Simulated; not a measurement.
# OsSr2H6, PBEsol: a self-consistent calculation at fixed positions

Program: an electronic-structure code (development build), plane waves with its own PAW datasets. The cell is a known structure type with other elements put in, at an estimated volume. It was generated, and needn't be a real material.

## Input

Lengths are in Å, energies in eV and positions fractional. Keys for the starting density, mixing and convergence are left out.

```yaml
crystal:
  lattice:
    - [0.0, 3.773038, 3.773038]
    - [3.773038, 0.0, 3.773038]
    - [3.773038, 3.773038, 0.0]
  atoms:
    - { symbol: Os, position: [0.0, 0.0, 0.0] }
    - { symbol: Sr, position: [0.25, 0.25, 0.25] }
    - { symbol: Sr, position: [0.75, 0.75, 0.75] }
    - { symbol: H, position: [0.777, 0.223, 0.223] }
    - { symbol: H, position: [0.223, 0.777, 0.223] }
    - { symbol: H, position: [0.223, 0.777, 0.777] }
    - { symbol: H, position: [0.777, 0.223, 0.777] }
    - { symbol: H, position: [0.223, 0.223, 0.777] }
    - { symbol: H, position: [0.777, 0.777, 0.223] }
kpoints:
  mp_grid: { grid: [4, 4, 4], shift: [0.0, 0.0, 0.0] }
magnetization:
  spin_polarized: false
scf:
  occupations: { method: fermi_dirac, width: 0.0159 }
  lower_state_search: "off"
hamiltonian:
  pseudopotentials: { kind: paw }
  xc: pbesol
basis:
  ecutwfc: 420
```

## Result

- Free energy: -18334.7512 eV per cell, -2037.1946 eV per atom (its zero depends on the PAW datasets)
- Energy extrapolated to zero smearing: -18334.7512 eV per cell
- Valence electrons: 42
- k-points at the start of the run: 8
- Spin: not polarised

Electrons near each atom are the smooth valence density's integral over a sphere (radii in Å: Os 1.40, Sr 1.40, H 0.66). The spheres may overlap, only waves up to 11 Å⁻¹ are summed, and the values aren't ionic charges.

| Atom | Electrons |
|---|---|
| Os 1 | 15.51 |
| Sr 2 | 8.07 |
| Sr 3 | 8.07 |
| H 4 | 0.71 |
| H 5 | 0.71 |
| H 6 | 0.71 |
| H 7 | 0.71 |
| H 8 | 0.71 |
| H 9 | 0.71 |

Long-wave Fourier components of the smooth valence density, as its integral over the cell times exp(-iG·r), in electrons:

| h k l | d, Å | Re | Im |
|---|---|---|---|
| 0 0 1 | 4.357 | 13.1 | 0.00 |
| 0 1 0 | 4.357 | 13.1 | 0.00 |
| 1 0 0 | 4.357 | 13.1 | 0.00 |
| 1 1 1 | 4.357 | 13.1 | 0.00 |
| 0 1 1 | 3.773 | 1.11 | 0.00 |
| 1 0 1 | 3.773 | 1.11 | 0.00 |
| 1 1 0 | 3.773 | 1.11 | 0.00 |
| 0 1 -1 | 2.668 | 14.7 | 0.00 |
| 1 0 -1 | 2.668 | 14.7 | 0.00 |
| 1 1 2 | 2.668 | 14.7 | 0.00 |
| 1 2 1 | 2.668 | 14.7 | 0.00 |
| 1 -1 0 | 2.668 | 14.7 | 0.00 |
| 2 1 1 | 2.668 | 14.7 | 0.00 |
| 0 1 2 | 2.275 | 6.02 | 0.00 |

This state isn't known to be the ground state.
